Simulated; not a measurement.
# Ga, a composed functional: a self-consistent calculation at fixed positions

Program: an electronic-structure code (development build), plane waves with its own PAW datasets. The system is an isolated atom, molecule or cluster in a periodic box.

## Input

Lengths are in Å, energies in eV and positions fractional. Keys for the starting density, mixing and convergence are left out.

```yaml
crystal:
  lattice:
    - [9.699256, 0.0, 0.0]
    - [0.0, 8.742321, 0.0]
    - [0.0, 0.0, 8.773921]
  atoms:
    - { symbol: Ga, position: [0.022246, 0.098539, 0.283664] }
kpoints:
  mp_grid: { grid: [1, 1, 1], shift: [0.0, 0.0, 0.0] }
magnetization:
  spin_polarized: false
scf:
  occupations: { method: fermi_dirac }
  lower_state_search: "off"
hamiltonian:
  pseudopotentials: { kind: paw }
  xc:
    exchange: { pbe: { weight: 1.0, kappa: 0.972, mu: 0.1858 } }
    correlation: pbesol
basis:
  ecutwfc: 420
```

## Result

- Free energy: -3772.0083 eV per cell, -3772.0083 eV per atom (its zero depends on the PAW datasets)
- Energy extrapolated to zero smearing: -3771.8733 eV per cell
- Valence electrons: 13
- k-points at the start of the run: 1
- Spin: not polarised

Electrons near each atom are the smooth valence density's integral over a sphere (radii in Å: Ga 1.40). The spheres may overlap, only waves up to 11 Å⁻¹ are summed, and the values aren't ionic charges.

| Atom | Electrons |
|---|---|
| Ga 1 | 11.50 |

Long-wave Fourier components of the smooth valence density, as its integral over the cell times exp(-iG·r), in electrons:

| h k l | d, Å | Re | Im |
|---|---|---|---|
| 1 0 0 | 9.699 | 12.2 | -1.72 |
| 0 0 1 | 8.774 | -2.57 | -12.0 |
| 0 1 0 | 8.742 | 9.97 | -7.11 |
| 1 0 1 | 6.507 | -4.03 | -11.0 |
| 1 0 -1 | 6.507 | -0.84 | 11.7 |
| 1 1 0 | 6.494 | 8.49 | -8.06 |
| 1 -1 0 | 6.494 | 10.4 | 5.40 |
| 0 1 1 | 6.193 | -8.57 | -7.83 |
| 0 1 -1 | 6.193 | 4.61 | 10.7 |
| 1 1 1 | 5.220 | -9.21 | -6.31 |
| 1 1 -1 | 5.220 | 5.81 | 9.53 |
| 1 -1 1 | 5.220 | 2.96 | -10.8 |
| 1 -1 -1 | 5.220 | -7.11 | 8.60 |
| 2 0 0 | 4.850 | 10.5 | -3.01 |

This state isn't known to be the ground state.
